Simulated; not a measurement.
# BaAlGeH, a composed functional: a self-consistent calculation at fixed positions

Program: an electronic-structure code (development build), plane waves with its own PAW datasets. The cell matches entry 4302558 of the Crystallography Open Database, at 0.980 times its volume per atom.

## Input

Lengths are in Å, energies in eV and positions fractional. Keys for the starting density, mixing and convergence are left out.

```yaml
crystal:
  lattice:
    - [2.15805, 3.737851, 0.0]
    - [-2.15805, 3.737851, 0.0]
    - [0.0, 0.0, 5.181558]
  atoms:
    - { symbol: Ba, position: [0.0, 0.0, 0.0] }
    - { symbol: Al, position: [0.66667, 0.66666, 0.5395] }
    - { symbol: Ge, position: [0.33333, 0.33334, 0.4551] }
    - { symbol: H, position: [0.66667, 0.66666, 0.8703] }
kpoints:
  mp_grid: { grid: [5, 5, 4], shift: [0.0, 0.0, 0.0] }
magnetization:
  spin_polarized: false
scf:
  occupations: { method: fermi_dirac }
  lower_state_search: "off"
hamiltonian:
  pseudopotentials: { kind: paw }
  xc: { exchange: { b88: 0.34, slater: 0.66 }, correlation: pbe }
basis:
  ecutwfc: 420
```

## Result

- Free energy: -10556.8157 eV per cell, -2639.2039 eV per atom (its zero depends on the PAW datasets)
- Energy extrapolated to zero smearing: -10556.8143 eV per cell
- Valence electrons: 28
- k-points at the start of the run: 17
- Spin: not polarised

Electrons near each atom are the smooth valence density's integral over a sphere (radii in Å: Ba 1.40, Al 1.40, Ge 1.40, H 0.66). The spheres may overlap, only waves up to 11 Å⁻¹ are summed, and the values aren't ionic charges.

| Atom | Electrons |
|---|---|
| Ba 1 | 7.39 |
| Al 2 | 2.23 |
| Ge 3 | 13.02 |
| H 4 | 0.66 |

Long-wave Fourier components of the smooth valence density, as its integral over the cell times exp(-iG·r), in electrons:

| h k l | d, Å | Re | Im |
|---|---|---|---|
| 0 0 1 | 5.182 | -6.10 | -2.31 |
| 1 1 0 | 3.738 | -1.57 | 7.90 |
| 0 1 0 | 3.738 | -1.57 | -7.90 |
| 1 0 0 | 3.738 | -1.57 | -7.90 |
| 0 1 1 | 3.031 | 5.20 | 9.14 |
| 0 1 -1 | 3.031 | 11.1 | 7.09 |
| 1 0 1 | 3.031 | 5.20 | 9.14 |
| 1 0 -1 | 3.031 | 11.1 | 7.09 |
| 1 1 1 | 3.031 | 11.1 | -7.09 |
| 1 1 -1 | 3.031 | 5.20 | -9.14 |
| 0 0 2 | 2.591 | 9.97 | 5.25 |
| 1 2 0 | 2.158 | 9.47 | 0.00 |
| 2 1 0 | 2.158 | 9.47 | 0.00 |
| 1 -1 0 | 2.158 | 9.47 | 0.00 |

This state isn't known to be the ground state.
